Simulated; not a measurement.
# Si4Hf4Pt4, a composed functional: a self-consistent calculation at fixed positions

Program: an electronic-structure code (development build), plane waves with its own PAW datasets. The cell is disordered. It was generated, and needn't be a real material.

## Input

Lengths are in Å, energies in eV and positions fractional. Keys for the starting density, mixing and convergence are left out.

```yaml
crystal:
  lattice:
    - [5.562139, -0.730335, -0.678208]
    - [-0.558989, 5.586196, 0.195271]
    - [0.072386, 0.815675, 6.474506]
  atoms:
    - { symbol: Si, position: [0.092025, 0.865671, 0.199686] }
    - { symbol: Si, position: [0.148658, 0.568759, 0.047624] }
    - { symbol: Si, position: [0.902126, 0.322894, 0.702168] }
    - { symbol: Si, position: [0.974504, 0.189335, 0.031336] }
    - { symbol: Hf, position: [0.033465, 0.853682, 0.723591] }
    - { symbol: Hf, position: [0.540765, 0.530478, 0.700142] }
    - { symbol: Hf, position: [0.230623, 0.241012, 0.392884] }
    - { symbol: Hf, position: [0.797454, 0.458612, 0.312976] }
    - { symbol: Pt, position: [0.611447, 0.023885, 0.544433] }
    - { symbol: Pt, position: [0.449204, 0.722131, 0.298484] }
    - { symbol: Pt, position: [0.702818, 0.817862, 0.002656] }
    - { symbol: Pt, position: [0.479516, 0.166351, 0.029286] }
kpoints:
  mp_grid: { grid: [4, 4, 3], shift: [0.0, 0.0, 0.5] }
magnetization:
  spin_polarized: false
scf:
  occupations: { method: fermi_dirac }
  lower_state_search: "off"
hamiltonian:
  pseudopotentials: { kind: paw }
  xc: { exchange: { pbe: 0.86, b88: 0.14 }, correlation: lyp }
basis:
  ecutwfc: 420
```

## Result

- Free energy: -115462.1096 eV per cell, -9621.8425 eV per atom (its zero depends on the PAW datasets)
- Energy extrapolated to zero smearing: -115461.9909 eV per cell
- Valence electrons: 192
- k-points at the start of the run: 26
- Spin: not polarised

Electrons near each atom are the smooth valence density's integral over a sphere (radii in Å: Si 1.40, Hf 1.40, Pt 1.40). The spheres may overlap, only waves up to 11 Å⁻¹ are summed, and the values aren't ionic charges.

| Atom | Electrons |
|---|---|
| Si 1 | 4.45 |
| Si 2 | 4.25 |
| Si 3 | 4.01 |
| Si 4 | 4.41 |
| Hf 5 | 24.10 |
| Hf 6 | 24.21 |
| Hf 7 | 24.34 |
| Hf 8 | 24.33 |
| Pt 9 | 17.35 |
| Pt 10 | 17.65 |
| Pt 11 | 17.54 |
| Pt 12 | 17.12 |

Long-wave Fourier components of the smooth valence density, as the integral over the cell of the density times exp(-iG·r), in electrons:

| h k l | d, Å | Re | Im |
|---|---|---|---|
| 0 0 1 | 6.417 | -21.0 | -6.37 |
| 1 0 0 | 5.475 | -27.3 | 16.3 |
| 0 1 0 | 5.417 | -3.50 | 5.44 |
| 0 1 1 | 4.442 | -12.5 | 27.2 |
| 1 0 -1 | 4.367 | 3.46 | 4.70 |
| 1 -1 0 | 4.347 | 27.9 | -17.3 |
| 1 0 1 | 3.989 | -6.12 | 14.4 |
| 1 -1 -1 | 3.944 | -14.3 | -26.0 |
| 0 1 -1 | 3.891 | 33.1 | -0.68 |
| 1 1 0 | 3.493 | -7.65 | -9.37 |
| 1 -1 1 | 3.332 | 6.47 | 18.4 |
| 0 0 2 | 3.209 | -17.8 | 7.32 |
| 1 1 1 | 3.104 | -35.7 | 48.7 |
| 1 1 -1 | 3.033 | 25.7 | -17.6 |

This state isn't known to be the ground state.
